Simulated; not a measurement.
# Te2Cu3Br6I2, a composed functional: a self-consistent calculation at fixed positions

Program: an electronic-structure code (development build), plane waves with its own PAW datasets. The cell is a known structure type with other elements put in, then strained and with its atoms displaced. It was generated, and needn't be a real material.

## Input

Lengths are in Å, energies in eV and positions fractional. Keys for the starting density, mixing and convergence are left out.

```yaml
crystal:
  lattice:
    - [-9.670639, -0.1307, -0.054504]
    - [-1.662787, -3.746421, 5.279677]
    - [-1.562718, 3.64947, 5.242571]
  atoms:
    - { symbol: Te, position: [0.7679, 0.671687, 0.6475] }
    - { symbol: Te, position: [0.242493, 0.330373, 0.338612] }
    - { symbol: Cu, position: [0.633781, 0.086787, 0.08464] }
    - { symbol: Cu, position: [0.355186, 0.924874, 0.91318] }
    - { symbol: Br, position: [0.639138, 0.37758, 0.778296] }
    - { symbol: Br, position: [0.365807, 0.216425, 0.633993] }
    - { symbol: Br, position: [0.370982, 0.610997, 0.232215] }
    - { symbol: Br, position: [0.623126, 0.766511, 0.381782] }
    - { symbol: Cu, position: [0.507904, 0.491586, 0.503695] }
    - { symbol: Br, position: [0.372201, 0.145855, 0.131653] }
    - { symbol: Br, position: [0.62351, 0.869621, 0.85466] }
    - { symbol: I, position: [0.857081, 0.211572, 0.228104] }
    - { symbol: I, position: [0.133923, 0.789703, 0.789275] }
kpoints:
  mp_grid: { grid: [2, 3, 3], shift: [0.5, 0.5, 0.5] }
magnetization:
  spin_polarized: false
scf:
  occupations: { method: gaussian, width: 0.0188 }
  lower_state_search: "off"
hamiltonian:
  pseudopotentials: { kind: paw }
  xc: { exchange: r2scan, correlation: pbesol }
basis:
  ecutwfc: 500
```

## Result

- Free energy: -65775.4890 eV per cell, -5059.6530 eV per atom (its zero depends on the PAW datasets)
- Energy extrapolated to zero smearing: -65775.4876 eV per cell
- Valence electrons: 165
- k-points at the start of the run: 9
- Spin: not polarised

Electrons near each atom are the smooth valence density's integral over a sphere (radii in Å: Te 1.40, Cu 1.40, Br 1.40, I 1.40). The spheres may overlap, only waves up to 11 Å⁻¹ are summed, and the values aren't ionic charges.

| Atom | Electrons |
|---|---|
| Te 1 | 14.49 |
| Te 2 | 14.65 |
| Cu 3 | 18.81 |
| Cu 4 | 18.88 |
| Br 5 | 6.58 |
| Br 6 | 6.66 |
| Br 7 | 6.54 |
| Br 8 | 6.61 |
| Cu 9 | 19.10 |
| Br 10 | 6.59 |
| Br 11 | 6.48 |
| I 12 | 15.08 |
| I 13 | 15.08 |

Long-wave Fourier components of the smooth valence density, as its integral over the cell times exp(-iG·r), in electrons:

| h k l | d, Å | Re | Im |
|---|---|---|---|
| 1 0 0 | 9.260 | -44.7 | 0.49 |
| 0 1 0 | 6.082 | 8.05 | -2.55 |
| 0 0 1 | 6.024 | 3.94 | 0.32 |
| 1 1 0 | 5.579 | 4.14 | 1.28 |
| 1 0 1 | 5.423 | 5.48 | -2.60 |
| 1 1 1 | 5.279 | 7.63 | 0.66 |
| 0 1 1 | 5.270 | 7.03 | 1.14 |
| 1 0 -1 | 4.744 | -6.01 | -4.19 |
| 1 -1 0 | 4.701 | -3.21 | -5.06 |
| 2 0 0 | 4.630 | -19.5 | -0.73 |
| 2 1 1 | 4.114 | 7.68 | -2.62 |
| 1 -1 -1 | 4.101 | -102 | -1.09 |
| 2 1 0 | 4.064 | 3.61 | 1.75 |
| 2 0 1 | 3.960 | 4.50 | -0.31 |

This state isn't known to be the ground state.
